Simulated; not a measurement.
# Sn2Ti2Pt2, a composed functional: a self-consistent calculation at fixed positions

Program: an electronic-structure code (development build), plane waves with its own PAW datasets. The cell is strained, with displaced atoms. It was generated, and needn't be a real material.

## Input

Lengths are in Å, energies in eV and positions fractional. Keys for the starting density, mixing and convergence are left out.

```yaml
crystal:
  lattice:
    - [-6.295189, 3.026564, 3.12745]
    - [3.179265, 0.017316, 3.173475]
    - [3.192056, 3.110963, 0.004525]
  atoms:
    - { symbol: Sn, position: [0.240939, 0.726272, 0.733534] }
    - { symbol: Sn, position: [0.758153, 0.261313, 0.229873] }
    - { symbol: Ti, position: [0.999012, 0.998007, 0.996601] }
    - { symbol: Ti, position: [0.485999, 0.507466, 0.503423] }
    - { symbol: Pt, position: [0.117146, 0.355899, 0.354724] }
    - { symbol: Pt, position: [0.622596, 0.868268, 0.839814] }
kpoints:
  mp_grid: { grid: [3, 5, 5], shift: [0.0, 0.0, 0.0] }
magnetization:
  spin_polarized: false
scf:
  occupations: { method: gaussian, width: 0.2546 }
  lower_state_search: "off"
hamiltonian:
  pseudopotentials: { kind: paw }
  xc: { exchange: b88, correlation: pbe }
basis:
  ecutwfc: 420
```

## Result

- Free energy: -42230.2307 eV per cell, -7038.3718 eV per atom (its zero depends on the PAW datasets)
- Energy extrapolated to zero smearing: -42230.2294 eV per cell
- Valence electrons: 88
- k-points at the start of the run: 38
- Spin: not polarised

Electrons near each atom are the smooth valence density's integral over a sphere (radii in Å: Sn 1.40, Ti 1.40, Pt 1.40). The spheres may overlap, only waves up to 11 Å⁻¹ are summed, and the values aren't ionic charges.

| Atom | Electrons |
|---|---|
| Sn 1 | 12.43 |
| Sn 2 | 12.44 |
| Ti 3 | 10.81 |
| Ti 4 | 10.77 |
| Pt 5 | 17.26 |
| Pt 6 | 17.16 |

Long-wave Fourier components of the smooth valence density, as the integral over the cell of the density times exp(-iG·r), in electrons:

| h k l | d, Å | Re | Im |
|---|---|---|---|
| 1 0 0 | 7.173 | 1.77 | -0.45 |
| 1 -1 -1 | 3.833 | 1.33 | -2.27 |
| 0 1 0 | 3.812 | -1.34 | -0.23 |
| 0 0 1 | 3.757 | -0.77 | 1.09 |
| 0 1 1 | 3.645 | -8.49 | 21.3 |
| 1 0 -1 | 3.639 | 1.41 | 28.0 |
| 1 -1 0 | 3.618 | -1.08 | 27.0 |
| 2 0 0 | 3.587 | -0.68 | -23.6 |
| 2 -1 -1 | 3.166 | 9.37 | 3.51 |
| 1 1 0 | 3.161 | 9.28 | -1.42 |
| 1 0 1 | 3.085 | 9.54 | -1.93 |
| 2 0 -1 | 2.898 | -2.80 | 0.09 |
| 1 1 1 | 2.871 | -2.48 | -0.11 |
| 2 -1 0 | 2.853 | 0.29 | -1.59 |

This state isn't known to be the ground state.
